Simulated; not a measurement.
# Ti2O4, PBE: a self-consistent calculation at fixed positions

Program: an electronic-structure code (development build), plane waves with its own PAW datasets. The cell is strained, with displaced atoms. It was generated, and needn't be a real material.

## Input

Lengths are in Å, energies in eV and positions fractional. Keys for the starting density, mixing and convergence are left out.

```yaml
crystal:
  lattice:
    - [-1.94006556, 1.93494123, 4.90608962]
    - [2.01386397, -1.9539059, 4.94296075]
    - [1.9242945, 1.93813485, -4.91362763]
  atoms:
    - { symbol: Ti, position: [0.02926892, 0.02514471, 0.04606894] }
    - { symbol: Ti, position: [0.75172845, 0.243585, 0.4779797] }
    - { symbol: O, position: [0.1630637, 0.1814014, 0.00124121] }
    - { symbol: O, position: [0.91685988, 0.42841132, 0.47541882] }
    - { symbol: O, position: [0.55493935, 0.0431582, 0.47724288] }
    - { symbol: O, position: [0.80349731, 0.8133561, 0.98045988] }
kpoints:
  mp_grid: { grid: [5, 5, 6], shift: [0.5, 0.0, 0.0] }
magnetization:
  spin_polarized: false
scf:
  occupations: { method: gaussian, width: 0.2163 }
  lower_state_search: "off"
hamiltonian:
  pseudopotentials: { kind: paw }
  xc: pbe
basis:
  ecutwfc: 420
```

## Result

- Free energy: -7274.9015 eV per cell, -1212.4836 eV per atom (its zero depends on the PAW datasets)
- Energy extrapolated to zero smearing: -7274.9015 eV per cell
- Valence electrons: 48
- k-points at the start of the run: 76
- Spin: not polarised

Electrons near each atom are the smooth valence density's integral over a sphere (radii in Å: Ti 1.40, O 0.95). The spheres may overlap, only waves up to 11 Å⁻¹ are summed, and the values aren't ionic charges.

| Atom | Electrons |
|---|---|
| Ti 1 | 12.65 |
| Ti 2 | 11.89 |
| O 3 | 5.86 |
| O 4 | 5.81 |
| O 5 | 5.75 |
| O 6 | 5.77 |

Long-wave Fourier components of the smooth valence density, as its integral over the cell times exp(-iG·r), in electrons:

| h k l | d, Å | Re | Im |
|---|---|---|---|
| 1 1 -1 | 4.924 | 1.20 | 0.32 |
| 0 1 0 | 3.675 | 12.8 | -12.9 |
| 1 0 -1 | 3.638 | 11.5 | -11.0 |
| 0 1 -1 | 3.609 | 13.6 | 12.4 |
| 1 0 0 | 3.600 | 11.8 | 11.2 |
| 1 -1 0 | 2.772 | 0.00 | 0.95 |
| 0 0 1 | 2.750 | -0.14 | -3.67 |
| 1 2 -1 | 2.540 | -0.36 | -3.00 |
| 1 2 -2 | 2.509 | -2.73 | 1.51 |
| 2 1 -2 | 2.503 | -0.30 | -2.05 |
| 2 1 -1 | 2.499 | -3.30 | -1.44 |
| 2 2 -2 | 2.462 | 9.68 | -2.18 |
| 0 2 -1 | 2.429 | 1.48 | -0.57 |
| 1 1 0 | 2.409 | 1.41 | -3.40 |

This state isn't known to be the ground state.
